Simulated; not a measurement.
# Au4Pb2P4, a composed functional: a self-consistent calculation at fixed positions

Program: an electronic-structure code (development build), plane waves with its own PAW datasets. The cell matches entry 1510454 of the Crystallography Open Database, at 0.996 times its volume per atom.

## Input

Lengths are in Å, energies in eV and positions fractional. Keys for the starting density, mixing and convergence are left out.

```yaml
crystal:
  lattice:
    - [3.231702, 0.0, 0.0]
    - [1.615851, -5.677497, 0.0]
    - [0.0, 0.0, -11.202116]
  atoms:
    - { symbol: Au, position: [0.22403, 0.55194, 0.75] }
    - { symbol: Au, position: [0.77597, 0.44806, 0.25] }
    - { symbol: Au, position: [0.0, 0.0, 0.0] }
    - { symbol: Au, position: [0.0, 0.0, 0.5] }
    - { symbol: Pb, position: [0.47665, 0.0467, 0.75] }
    - { symbol: Pb, position: [0.52335, 0.9533, 0.25] }
    - { symbol: P, position: [0.20138, 0.59724, 0.95605] }
    - { symbol: P, position: [0.79862, 0.40276, 0.45605] }
    - { symbol: P, position: [0.79862, 0.40276, 0.04395] }
    - { symbol: P, position: [0.20138, 0.59724, 0.54395] }
kpoints:
  mp_grid: { grid: [6, 3, 2], shift: [0.0, 0.0, 0.5] }
magnetization:
  spin_polarized: false
scf:
  occupations: { method: cold, width: 0.0991 }
  lower_state_search: "off"
hamiltonian:
  pseudopotentials: { kind: paw }
  xc:
    exchange: { pbe: { weight: 1.0, kappa: 0.649, mu: 0.1511 } }
    correlation: { pbe: { weight: 1.0, beta: 0.0575 } }
basis:
  ecutwfc: 420
```

## Result

- Free energy: -78721.3962 eV per cell, -7872.1396 eV per atom (its zero depends on the PAW datasets)
- Energy extrapolated to zero smearing: -78721.3942 eV per cell
- Valence electrons: 124
- k-points at the start of the run: 10
- Spin: not polarised

Electrons near each atom are the smooth valence density's integral over a sphere (radii in Å: Au 1.40, Pb 1.40, P 1.39). The spheres may overlap, only waves up to 11 Å⁻¹ are summed, and the values aren't ionic charges.

| Atom | Electrons |
|---|---|
| Au 1 | 18.01 |
| Au 2 | 18.01 |
| Au 3 | 17.97 |
| Au 4 | 17.97 |
| Pb 5 | 11.96 |
| Pb 6 | 11.96 |
| P 7 | 5.07 |
| P 8 | 5.07 |
| P 9 | 5.07 |
| P 10 | 5.07 |

Long-wave Fourier components of the smooth valence density, as its integral over the cell times exp(-iG·r), in electrons:

| h k l | d, Å | Re | Im |
|---|---|---|---|
| 0 1 0 | 5.678 | 11.5 | 0.00 |
| 0 0 2 | 5.601 | -10.2 | 0.00 |
| 0 1 1 | 5.064 | -5.97 | 0.00 |
| 0 1 -1 | 5.064 | 5.97 | 0.00 |
| 0 1 2 | 3.987 | 29.8 | 0.00 |
| 0 1 -2 | 3.987 | 29.8 | 0.00 |
| 0 1 3 | 3.120 | 0.19 | 0.00 |
| 0 1 -3 | 3.120 | -0.19 | 0.00 |
| 1 0 0 | 3.108 | 15.0 | 0.00 |
| 1 1 0 | 3.108 | 15.0 | 0.00 |
| 1 0 1 | 2.995 | 26.9 | 0.00 |
| 1 0 -1 | 2.995 | -26.9 | 0.00 |
| 1 1 1 | 2.995 | -26.9 | 0.00 |
| 1 1 -1 | 2.995 | 26.9 | 0.00 |

This state isn't known to be the ground state.
